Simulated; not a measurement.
# Sb2Ag6S6, r2SCAN: a self-consistent calculation at fixed positions

Program: an electronic-structure code (development build), plane waves with its own PAW datasets. The cell matches entry 1011162 of the Crystallography Open Database, at 1.003 times its volume per atom.

## Input

Lengths are in Å, energies in eV and positions fractional. Keys for the starting density, mixing and convergence are left out.

```yaml
crystal:
  lattice:
    - [5.52627227, 3.19059129, 2.906629]
    - [-5.52627227, 3.19059129, 2.906629]
    - [0.0, -6.3811926, 2.906629]
  atoms:
    - { symbol: Sb, position: [0.0, 0.0, 0.0] }
    - { symbol: Sb, position: [0.5, 0.5, 0.5] }
    - { symbol: Ag, position: [0.46, 0.265, 0.905] }
    - { symbol: Ag, position: [0.905, 0.46, 0.265] }
    - { symbol: Ag, position: [0.265, 0.905, 0.46] }
    - { symbol: Ag, position: [0.405, 0.765, 0.96] }
    - { symbol: Ag, position: [0.765, 0.96, 0.405] }
    - { symbol: Ag, position: [0.96, 0.405, 0.765] }
    - { symbol: S, position: [0.575, 0.24, 0.25] }
    - { symbol: S, position: [0.25, 0.575, 0.24] }
    - { symbol: S, position: [0.24, 0.25, 0.575] }
    - { symbol: S, position: [0.75, 0.74, 0.075] }
    - { symbol: S, position: [0.74, 0.075, 0.75] }
    - { symbol: S, position: [0.075, 0.75, 0.74] }
kpoints:
  mp_grid: { grid: [3, 3, 3], shift: [0.0, 0.0, 0.0] }
magnetization:
  spin_polarized: false
scf:
  occupations: { method: fermi_dirac }
  lower_state_search: "off"
hamiltonian:
  pseudopotentials: { kind: paw }
  xc: r2scan
basis:
  ecutwfc: 500
```

## Result

- Free energy: -64059.5984 eV per cell, -4575.6856 eV per atom (its zero depends on the PAW datasets)
- Energy extrapolated to zero smearing: -64059.5983 eV per cell
- Valence electrons: 180
- k-points at the start of the run: 6
- Spin: not polarised

Electrons near each atom are the smooth valence density's integral over a sphere (radii in Å: Sb 1.40, Ag 1.40, S 1.32). The spheres may overlap, only waves up to 11 Å⁻¹ are summed, and the values aren't ionic charges.

| Atom | Electrons |
|---|---|
| Sb 1 | 13.06 |
| Sb 2 | 13.06 |
| Ag 3 | 18.06 |
| Ag 4 | 18.06 |
| Ag 5 | 18.06 |
| Ag 6 | 18.06 |
| Ag 7 | 18.06 |
| Ag 8 | 18.06 |
| S 9 | 5.42 |
| S 10 | 5.42 |
| S 11 | 5.42 |
| S 12 | 5.42 |
| S 13 | 5.42 |
| S 14 | 5.42 |

Long-wave Fourier components of the smooth valence density, as its integral over the cell times exp(-iG·r), in electrons:

| h k l | d, Å | Re | Im |
|---|---|---|---|
| 0 1 -1 | 5.526 | -16.2 | 0.00 |
| 1 0 -1 | 5.526 | -16.2 | 0.00 |
| 1 -1 0 | 5.526 | -16.2 | 0.00 |
| 0 1 1 | 3.968 | 10.1 | -5.93 |
| 1 0 1 | 3.968 | 10.1 | -5.93 |
| 1 1 0 | 3.968 | 10.1 | -5.93 |
| 0 2 -1 | 3.342 | -37.1 | 12.6 |
| 1 -2 0 | 3.342 | 37.1 | 12.6 |
| 2 -1 0 | 3.342 | -37.1 | 12.6 |
| 0 1 -2 | 3.342 | 37.1 | 12.6 |
| 1 0 -2 | 3.342 | -37.1 | -12.6 |
| 2 0 -1 | 3.342 | 37.1 | -12.6 |
| 0 2 0 | 3.223 | 17.2 | 37.0 |
| 2 0 0 | 3.223 | 17.2 | 37.0 |

This state isn't known to be the ground state.
